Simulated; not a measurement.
# Rh3BGd, PBE: a self-consistent calculation at fixed positions

Program: an electronic-structure code (development build), plane waves with its own PAW datasets. The cell matches entry 1511167 of the Crystallography Open Database, at 1.004 times its volume per atom.

## Input

Lengths are in Å, energies in eV and positions fractional. Keys for the starting density, mixing and convergence are left out.

```yaml
crystal:
  lattice:
    - [4.18799271, 0.0, 0.0]
    - [0.0, 4.18799271, 0.0]
    - [0.0, 0.0, 4.18799271]
  atoms:
    - { symbol: Rh, position: [0.0, 0.5, 0.5] }
    - { symbol: Rh, position: [0.5, 0.0, 0.5] }
    - { symbol: Rh, position: [0.5, 0.5, 0.0] }
    - { symbol: B, position: [0.5, 0.5, 0.5] }
    - { symbol: Gd, position: [0.0, 0.0, 0.0] }
kpoints:
  mp_grid: { grid: [4, 4, 4], shift: [0.0, 0.0, 0.0] }
magnetization:
  spin_polarized: true
scf:
  occupations: { method: fermi_dirac, width: 0.0101 }
hamiltonian:
  pseudopotentials: { kind: paw }
  xc: pbe
basis:
  ecutwfc: 420
```

## Result

- Free energy: -28700.5993 eV per cell, -5740.1199 eV per atom (its zero depends on the PAW datasets)
- Energy extrapolated to zero smearing: -28700.5986 eV per cell
- Valence electrons: 72
- k-points at the start of the run: 10
- Spin: collinear
- Total spin moment of the cell: about 6.9 μB

Electrons near each atom are the smooth valence density's integral over a sphere (radii in Å: Rh 1.40, B 1.15, Gd 1.40). The spheres may overlap, only waves up to 11 Å⁻¹ are summed, and the values aren't ionic charges. The spin moments are the program's own, from other spheres that don't overlap.

| Atom | Electrons | Spin moment, μB |
|---|---|---|
| Rh 1 | 16.48 | -0.04 |
| Rh 2 | 16.48 | -0.04 |
| Rh 3 | 16.48 | -0.04 |
| B 4 | 3.42 | 0.00 |
| Gd 5 | 15.87 | 6.94 |

Long-wave Fourier components of the smooth valence density, as its integral over the cell times exp(-iG·r), in electrons:

| h k l | d, Å | Re | Im |
|---|---|---|---|
| 0 0 1 | 4.188 | -2.08 | 0.00 |
| 0 1 0 | 4.188 | -2.08 | 0.00 |
| 1 0 0 | 4.188 | -2.08 | 0.00 |
| 0 1 1 | 2.961 | 1.00 | 0.00 |
| 0 1 -1 | 2.961 | 1.00 | 0.00 |
| 1 0 1 | 2.961 | 1.00 | 0.00 |
| 1 0 -1 | 2.961 | 1.00 | 0.00 |
| 1 1 0 | 2.961 | 1.00 | 0.00 |
| 1 -1 0 | 2.961 | 1.00 | 0.00 |
| 1 1 1 | 2.418 | 33.3 | 0.00 |
| 1 1 -1 | 2.418 | 33.3 | 0.00 |
| 1 -1 1 | 2.418 | 33.3 | 0.00 |
| 1 -1 -1 | 2.418 | 33.3 | 0.00 |
| 0 0 2 | 2.094 | 28.9 | 0.00 |

This state isn't known to be the ground state.
